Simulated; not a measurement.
# CS, r2SCAN: a self-consistent calculation at fixed positions

Program: an electronic-structure code (development build), plane waves with its own PAW datasets. The system is an isolated atom, molecule or cluster in a periodic box.

## Input

Lengths are in Å, energies in eV and positions fractional. Keys for the starting density, mixing and convergence are left out.

```yaml
crystal:
  lattice:
    - [9.381339, 0.0, 0.0]
    - [0.0, 11.495612, 0.0]
    - [0.0, 0.0, 12.687826]
  atoms:
    - { symbol: C, position: [0.513847, 0.677744, 0.139907] }
    - { symbol: S, position: [0.452633, 0.721685, 0.964577] }
kpoints:
  mp_grid: { grid: [1, 1, 1], shift: [0.0, 0.0, 0.0] }
magnetization:
  spin_polarized: false
scf:
  occupations: { method: fermi_dirac }
  lower_state_search: "off"
hamiltonian:
  pseudopotentials: { kind: paw }
  xc: r2scan
basis:
  ecutwfc: 500
```

## Result

- Free energy: -1148.9226 eV per cell, -574.4613 eV per atom (its zero depends on the PAW datasets)
- Energy extrapolated to zero smearing: -1148.9217 eV per cell
- Valence electrons: 10
- k-points at the start of the run: 1
- Spin: not polarised

Electrons near each atom are the smooth valence density's integral over a sphere (radii in Å: C 1.06, S 1.32). The spheres may overlap, only waves up to 11 Å⁻¹ are summed, and the values aren't ionic charges.

| Atom | Electrons |
|---|---|
| C 1 | 2.81 |
| S 2 | 4.79 |

Long-wave Fourier components of the smooth valence density, as its integral over the cell times exp(-iG·r), in electrons:

| h k l | d, Å | Re | Im |
|---|---|---|---|
| 0 0 1 | 12.688 | 8.07 | -1.64 |
| 0 1 0 | 11.496 | -2.65 | 8.97 |
| 1 0 0 | 9.381 | -8.92 | -1.30 |
| 0 1 1 | 8.519 | -0.62 | 8.28 |
| 0 1 -1 | 8.519 | -3.28 | 6.30 |
| 1 0 1 | 7.543 | -6.60 | 0.28 |
| 1 0 -1 | 7.543 | -7.70 | -2.91 |
| 1 1 0 | 7.268 | 3.62 | -7.86 |
| 1 -1 0 | 7.268 | 1.19 | 8.14 |
| 0 0 2 | 6.344 | 3.96 | -1.19 |
| 1 1 1 | 6.307 | 1.52 | -6.72 |
| 1 1 -1 | 6.307 | 4.43 | -5.84 |
| 1 -1 1 | 6.307 | 1.68 | 5.21 |
| 1 -1 -1 | 6.307 | -0.62 | 8.06 |

This state isn't known to be the ground state.
